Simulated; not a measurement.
# Co2CrGa, PBE with spin-orbit coupling: a self-consistent calculation at fixed positions

Program: an electronic-structure code (development build), plane waves with its own PAW datasets. The cell is strained, with displaced atoms. It was generated, and needn't be a real material.

## Input

Lengths are in Å, energies in eV and positions fractional. Keys for the starting density, mixing and convergence are left out.

```yaml
crystal:
  lattice:
    - [-0.023409, 2.888724, 2.835559]
    - [2.909092, -0.018953, 2.831103]
    - [2.885369, 2.860545, 0.00477]
  atoms:
    - { symbol: Co, position: [0.165069, 0.277235, 0.303017], spin: 3, spin_axis: [0.71015, 0.70404, 0.00117] }
    - { symbol: Co, position: [0.766404, 0.815302, 0.710389], spin: 3, spin_axis: [0.71015, 0.70404, 0.00117] }
    - { symbol: Cr, position: [0.010112, 0.974172, 0.957069], spin: 3, spin_axis: [0.71015, 0.70404, 0.00117] }
    - { symbol: Ga, position: [0.45578, 0.536085, 0.537266] }
kpoints:
  mp_grid: { grid: [5, 5, 6], shift: [0.0, 0.5, 0.5] }
magnetization:
  noncollinear: true
  spin_orbit: true
scf:
  occupations: { method: fermi_dirac }
hamiltonian:
  pseudopotentials: { kind: paw_fr }
  xc: pbe
basis:
  ecutwfc: 420
```

## Result

- Free energy: -17413.1796 eV per cell, -4353.2949 eV per atom (its zero depends on the PAW datasets)
- Energy extrapolated to zero smearing: -17413.0992 eV per cell
- Valence electrons: 61
- k-points at the start of the run: 150
- Spin: spinor wavefunctions
- Total spin moment of the cell: about (1.8, -1.7, 0.0) μB

Electrons near each atom are the smooth valence density's integral over a sphere (radii in Å: Co 1.39, Cr 1.40, Ga 1.40). The spheres may overlap, only waves up to 11 Å⁻¹ are summed, and the values aren't ionic charges. The spin moments are the program's own, under a smooth weight round each atom that overlaps its neighbours', so an atom can show some of a neighbour's spin and they needn't add up to the total.

| Atom | Electrons | Spin moment (x, y, z), μB |
|---|---|---|
| Co 1 | 17.15 | 0.46, -0.42, 0.00 |
| Co 2 | 17.16 | 0.50, -0.46, -0.01 |
| Cr 3 | 13.91 | 0.85, -0.79, -0.01 |
| Ga 4 | 12.60 | 0.00, 0.00, 0.00 |

Long-wave Fourier components of the smooth valence density, as the integral over the cell of the density times exp(-iG·r), in electrons:

| h k l | d, Å | Re | Im |
|---|---|---|---|
| 1 0 0 | 3.340 | 8.95 | -1.51 |
| 0 1 0 | 3.333 | 3.58 | 2.89 |
| 1 1 1 | 3.305 | -3.98 | 5.82 |
| 0 0 1 | 3.297 | -7.31 | 5.22 |
| 0 1 1 | 2.909 | -6.81 | 7.94 |
| 1 0 1 | 2.884 | -6.52 | -1.99 |
| 1 1 0 | 2.831 | -4.30 | 3.03 |
| 1 -1 0 | 2.065 | 29.6 | 11.2 |
| 1 1 2 | 2.031 | 30.6 | -1.93 |
| 1 2 1 | 2.029 | 29.2 | -6.82 |
| 1 0 -1 | 2.029 | 27.6 | 5.27 |
| 2 1 1 | 2.023 | 30.4 | 4.33 |
| 0 1 -1 | 2.017 | 30.6 | -4.99 |
| 1 -1 -1 | 1.756 | -6.41 | -11.1 |

This state isn't known to be the ground state.
